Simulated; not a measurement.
# MgPbLi2, PBE: a self-consistent calculation at fixed positions

Program: an electronic-structure code (development build), plane waves with its own PAW datasets. The cell matches entry 1522014 of the Crystallography Open Database, at 0.996 times its volume per atom.

## Input

Lengths are in Å, energies in eV and positions fractional. Keys for the starting density, mixing and convergence are left out.

```yaml
crystal:
  lattice:
    - [0.0, 3.385694, 3.385694]
    - [3.385694, 0.0, 3.385694]
    - [3.385694, 3.385694, 0.0]
  atoms:
    - { symbol: Mg, position: [0.0, 0.0, 0.0] }
    - { symbol: Pb, position: [0.5, 0.5, 0.5] }
    - { symbol: Li, position: [0.25, 0.25, 0.25] }
    - { symbol: Li, position: [0.75, 0.75, 0.75] }
kpoints:
  mp_grid: { grid: [5, 5, 5], shift: [0.0, 0.0, 0.0] }
magnetization:
  spin_polarized: false
scf:
  occupations: { method: fermi_dirac }
  lower_state_search: "off"
hamiltonian:
  pseudopotentials: { kind: paw }
  xc: pbe
basis:
  ecutwfc: 420
```

## Result

- Free energy: -14240.6136 eV per cell, -3560.1534 eV per atom (its zero depends on the PAW datasets)
- Energy extrapolated to zero smearing: -14240.5921 eV per cell
- Valence electrons: 30
- k-points at the start of the run: 10
- Spin: not polarised

Electrons near each atom are the smooth valence density's integral over a sphere (radii in Å: Mg 1.40, Pb 1.40, Li 1.40). The spheres may overlap, only waves up to 11 Å⁻¹ are summed, and the values aren't ionic charges.

| Atom | Electrons |
|---|---|
| Mg 1 | 8.83 |
| Pb 2 | 12.12 |
| Li 3 | 2.72 |
| Li 4 | 2.72 |

Long-wave Fourier components of the smooth valence density, as its integral over the cell times exp(-iG·r), in electrons:

| h k l | d, Å | Re | Im |
|---|---|---|---|
| 0 1 0 | 3.909 | -1.64 | 0.00 |
| 1 0 0 | 3.909 | -1.64 | 0.00 |
| 0 0 1 | 3.909 | -1.64 | 0.00 |
| 1 1 1 | 3.909 | -1.64 | 0.00 |
| 1 1 0 | 3.386 | 11.9 | 0.00 |
| 0 1 1 | 3.386 | 11.9 | 0.00 |
| 1 0 1 | 3.386 | 11.9 | 0.00 |
| 1 -1 0 | 2.394 | 15.2 | 0.00 |
| 0 1 -1 | 2.394 | 15.2 | 0.00 |
| 1 0 -1 | 2.394 | 15.2 | 0.00 |
| 1 2 1 | 2.394 | 15.2 | 0.00 |
| 2 1 1 | 2.394 | 15.2 | 0.00 |
| 1 1 2 | 2.394 | 15.2 | 0.00 |
| 0 2 1 | 2.042 | 1.48 | 0.00 |

This state isn't known to be the ground state.
